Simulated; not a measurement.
# Si4Th2Os4, LDA: a self-consistent calculation at fixed positions

Program: an electronic-structure code (development build), plane waves with its own PAW datasets. The cell is strained, with displaced atoms. It was generated, and needn't be a real material.

## Input

Lengths are in Å, energies in eV and positions fractional. Keys for the starting density, mixing and convergence are left out.

```yaml
crystal:
  lattice:
    - [-2.032002, 6.250291, 4.79057]
    - [4.145305, 0.001793, 0.032425]
    - [2.035588, 2.096695, -4.806035]
  atoms:
    - { symbol: Si, position: [0.164603, 0.34347, 0.463223] }
    - { symbol: Si, position: [0.678358, 0.364931, 0.951548] }
    - { symbol: Si, position: [0.30537, 0.650157, 0.019698] }
    - { symbol: Si, position: [0.834137, 0.635077, 0.574797] }
    - { symbol: Th, position: [0.960608, 0.944161, 0.995573] }
    - { symbol: Th, position: [0.535354, 0.029612, 0.489158] }
    - { symbol: Os, position: [0.37399, 0.22082, 0.827542] }
    - { symbol: Os, position: [0.894397, 0.246789, 0.385056] }
    - { symbol: Os, position: [0.144364, 0.792317, 0.620973] }
    - { symbol: Os, position: [0.586088, 0.743481, 0.12295] }
kpoints:
  mp_grid: { grid: [3, 5, 4], shift: [0.5, 0.0, 0.5] }
magnetization:
  spin_polarized: false
scf:
  occupations: { method: fermi_dirac }
  lower_state_search: "off"
hamiltonian:
  pseudopotentials: { kind: paw }
  xc: lda
basis:
  ecutwfc: 420
```

## Result

- Free energy: -72656.4845 eV per cell, -7265.6484 eV per atom (its zero depends on the PAW datasets)
- Energy extrapolated to zero smearing: -72656.4155 eV per cell
- Valence electrons: 104
- k-points at the start of the run: 30
- Spin: not polarised

Electrons near each atom are the smooth valence density's integral over a sphere (radii in Å: Si 1.40, Th 1.40, Os 1.40). The spheres may overlap, only waves up to 11 Å⁻¹ are summed, and the values aren't ionic charges.

| Atom | Electrons |
|---|---|
| Si 1 | 5.18 |
| Si 2 | 4.13 |
| Si 3 | 4.69 |
| Si 4 | 4.06 |
| Th 5 | 8.67 |
| Th 6 | 8.69 |
| Os 7 | 15.50 |
| Os 8 | 15.51 |
| Os 9 | 15.62 |
| Os 10 | 15.38 |

Long-wave Fourier components of the smooth valence density, as its integral over the cell times exp(-iG·r), in electrons:

| h k l | d, Å | Re | Im |
|---|---|---|---|
| 1 0 0 | 7.649 | -1.55 | -0.90 |
| 0 0 1 | 5.100 | -3.60 | 3.56 |
| 1 0 -1 | 4.818 | -37.3 | 2.79 |
| 1 0 1 | 3.835 | 5.86 | 1.03 |
| 0 1 0 | 3.829 | 11.3 | 0.66 |
| 2 0 0 | 3.825 | 11.2 | 1.31 |
| 1 -1 -1 | 3.786 | -3.03 | -0.55 |
| 1 -1 0 | 3.655 | -1.23 | -0.43 |
| 0 1 1 | 3.638 | 0.10 | 9.88 |
| 2 0 -1 | 3.494 | 5.25 | 10.2 |
| 1 1 0 | 3.232 | 1.95 | -2.89 |
| 2 -1 -1 | 3.192 | 6.11 | 0.78 |
| 1 1 1 | 2.942 | -23.3 | -1.17 |
| 2 -1 0 | 2.940 | -23.3 | -0.43 |

This state isn't known to be the ground state.
